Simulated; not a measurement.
# NiCl3Cs, PBE: a self-consistent calculation at fixed positions

Program: an electronic-structure code (development build), plane waves with its own PAW datasets. The cell is a known structure type with other elements put in, at an estimated volume. It was generated, and needn't be a real material.

## Input

Lengths are in Å, energies in eV and positions fractional. Keys for the starting density, mixing and convergence are left out.

```yaml
crystal:
  lattice:
    - [4.97452596, 0.0, 0.0]
    - [0.0, 4.97452596, 0.0]
    - [0.0, 0.0, 4.97452596]
  atoms:
    - { symbol: Ni, position: [0.0, 0.0, 0.0], spin: 2.0 }
    - { symbol: Cl, position: [0.5, 0.0, 0.0] }
    - { symbol: Cl, position: [0.0, 0.5, 0.0] }
    - { symbol: Cl, position: [0.0, 0.0, 0.5] }
    - { symbol: Cs, position: [0.5, 0.5, 0.5] }
kpoints:
  mp_grid: { grid: [4, 4, 4], shift: [0.0, 0.0, 0.0] }
magnetization:
  spin_polarized: true
scf:
  occupations: { method: fermi_dirac, width: 0.0108 }
hamiltonian:
  pseudopotentials: { kind: paw }
  xc: pbe
basis:
  ecutwfc: 420
```

## Result

- Free energy: -14754.3566 eV per cell, -2950.8713 eV per atom (its zero depends on the PAW datasets)
- Energy extrapolated to zero smearing: -14754.3566 eV per cell
- Valence electrons: 48
- k-points at the start of the run: 10
- Spin: collinear
- Total spin moment of the cell: about 1.6 μB

Electrons near each atom are the smooth valence density's integral over a sphere (radii in Å: Ni 1.38, Cl 1.28, Cs 1.40). The spheres may overlap, only waves up to 11 Å⁻¹ are summed, and the values aren't ionic charges. The spin moments are the program's own, from other spheres that don't overlap.

| Atom | Electrons | Spin moment, μB |
|---|---|---|
| Ni 1 | 17.06 | 1.37 |
| Cl 2 | 6.22 | 0.07 |
| Cl 3 | 6.22 | 0.07 |
| Cl 4 | 6.22 | 0.07 |
| Cs 5 | 6.73 | 0.00 |

Long-wave Fourier components of the smooth valence density, as the integral over the cell of the density times exp(-iG·r), in electrons:

| h k l | d, Å | Re | Im |
|---|---|---|---|
| 0 0 1 | 4.974 | 15.5 | 0.00 |
| 0 1 0 | 4.974 | 15.5 | 0.00 |
| 1 0 0 | 4.974 | 15.5 | 0.00 |
| 0 1 1 | 3.518 | 14.0 | 0.00 |
| 0 1 -1 | 3.518 | 14.0 | 0.00 |
| 1 0 1 | 3.518 | 14.0 | 0.00 |
| 1 0 -1 | 3.518 | 14.0 | 0.00 |
| 1 1 0 | 3.518 | 14.0 | 0.00 |
| 1 -1 0 | 3.518 | 14.0 | 0.00 |
| 1 1 1 | 2.872 | 0.58 | 0.00 |
| 1 1 -1 | 2.872 | 0.58 | 0.00 |
| 1 -1 1 | 2.872 | 0.58 | 0.00 |
| 1 -1 -1 | 2.872 | 0.58 | 0.00 |
| 0 0 2 | 2.487 | 21.6 | 0.00 |

This state isn't known to be the ground state.
